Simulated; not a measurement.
# Li2Mn4O8, a composed functional: a self-consistent calculation at fixed positions

Program: an electronic-structure code (development build), plane waves with its own PAW datasets. The cell matches entry 1513965 of the Crystallography Open Database, at 0.999 times its volume per atom.

## Input

Lengths are in Å, energies in eV and positions fractional. Keys for the starting density, mixing and convergence are left out.

```yaml
crystal:
  lattice:
    - [0.0, 4.11818509, 4.11818509]
    - [4.11818509, 0.0, 4.11818509]
    - [4.11818509, 4.11818509, 0.0]
  atoms:
    - { symbol: Li, position: [0.0, 0.0, 0.0] }
    - { symbol: Li, position: [0.25, 0.25, 0.25] }
    - { symbol: Mn, position: [0.625, 0.625, 0.625] }
    - { symbol: Mn, position: [0.125, 0.625, 0.625] }
    - { symbol: Mn, position: [0.625, 0.625, 0.125] }
    - { symbol: Mn, position: [0.625, 0.125, 0.625] }
    - { symbol: O, position: [0.3859, 0.3859, 0.3859] }
    - { symbol: O, position: [0.4077, 0.8641, 0.8641] }
    - { symbol: O, position: [0.3859, 0.3859, 0.8423] }
    - { symbol: O, position: [0.8641, 0.4077, 0.8641] }
    - { symbol: O, position: [0.8423, 0.3859, 0.3859] }
    - { symbol: O, position: [0.8641, 0.8641, 0.8641] }
    - { symbol: O, position: [0.3859, 0.8423, 0.3859] }
    - { symbol: O, position: [0.8641, 0.8641, 0.4077] }
kpoints:
  mp_grid: { grid: [4, 4, 4], shift: [0.0, 0.0, 0.0] }
magnetization:
  spin_polarized: false
scf:
  occupations: { method: cold, width: 0.0972 }
  lower_state_search: "off"
hamiltonian:
  pseudopotentials: { kind: paw }
  xc:
    exchange: { pbe: { weight: 1.0, kappa: 1.058, mu: 0.2121 } }
    correlation: pbe
basis:
  ecutwfc: 420
```

## Result

- Free energy: -20545.7566 eV per cell, -1467.5540 eV per atom (its zero depends on the PAW datasets)
- Energy extrapolated to zero smearing: -20545.7454 eV per cell
- Valence electrons: 114
- k-points at the start of the run: 8
- Spin: not polarised

Electrons near each atom are the smooth valence density's integral over a sphere (radii in Å: Li 1.40, Mn 1.40, O 0.95). The spheres may overlap, only waves up to 11 Å⁻¹ are summed, and the values aren't ionic charges.

| Atom | Electrons |
|---|---|
| Li 1 | 3.68 |
| Li 2 | 3.68 |
| Mn 3 | 15.36 |
| Mn 4 | 15.36 |
| Mn 5 | 15.36 |
| Mn 6 | 15.36 |
| O 7 | 5.67 |
| O 8 | 5.67 |
| O 9 | 5.67 |
| O 10 | 5.67 |
| O 11 | 5.67 |
| O 12 | 5.67 |
| O 13 | 5.67 |
| O 14 | 5.67 |

Long-wave Fourier components of the smooth valence density, as its integral over the cell times exp(-iG·r), in electrons:

| h k l | d, Å | Re | Im |
|---|---|---|---|
| 0 0 1 | 4.755 | -18.5 | 18.5 |
| 0 1 0 | 4.755 | -18.5 | 18.5 |
| 1 0 0 | 4.755 | -18.5 | 18.5 |
| 1 1 1 | 4.755 | -18.5 | -18.5 |
| 0 1 -1 | 2.912 | 4.35 | 0.00 |
| 1 0 -1 | 2.912 | 4.35 | 0.00 |
| 1 1 2 | 2.912 | 4.35 | 0.00 |
| 1 2 1 | 2.912 | 4.35 | 0.00 |
| 1 -1 0 | 2.912 | 4.35 | 0.00 |
| 2 1 1 | 2.912 | 4.35 | 0.00 |
| 0 1 2 | 2.483 | 13.8 | 13.8 |
| 0 2 1 | 2.483 | 13.8 | 13.8 |
| 1 0 2 | 2.483 | 13.8 | 13.8 |
| 1 1 -1 | 2.483 | 13.8 | -13.8 |

This state isn't known to be the ground state.
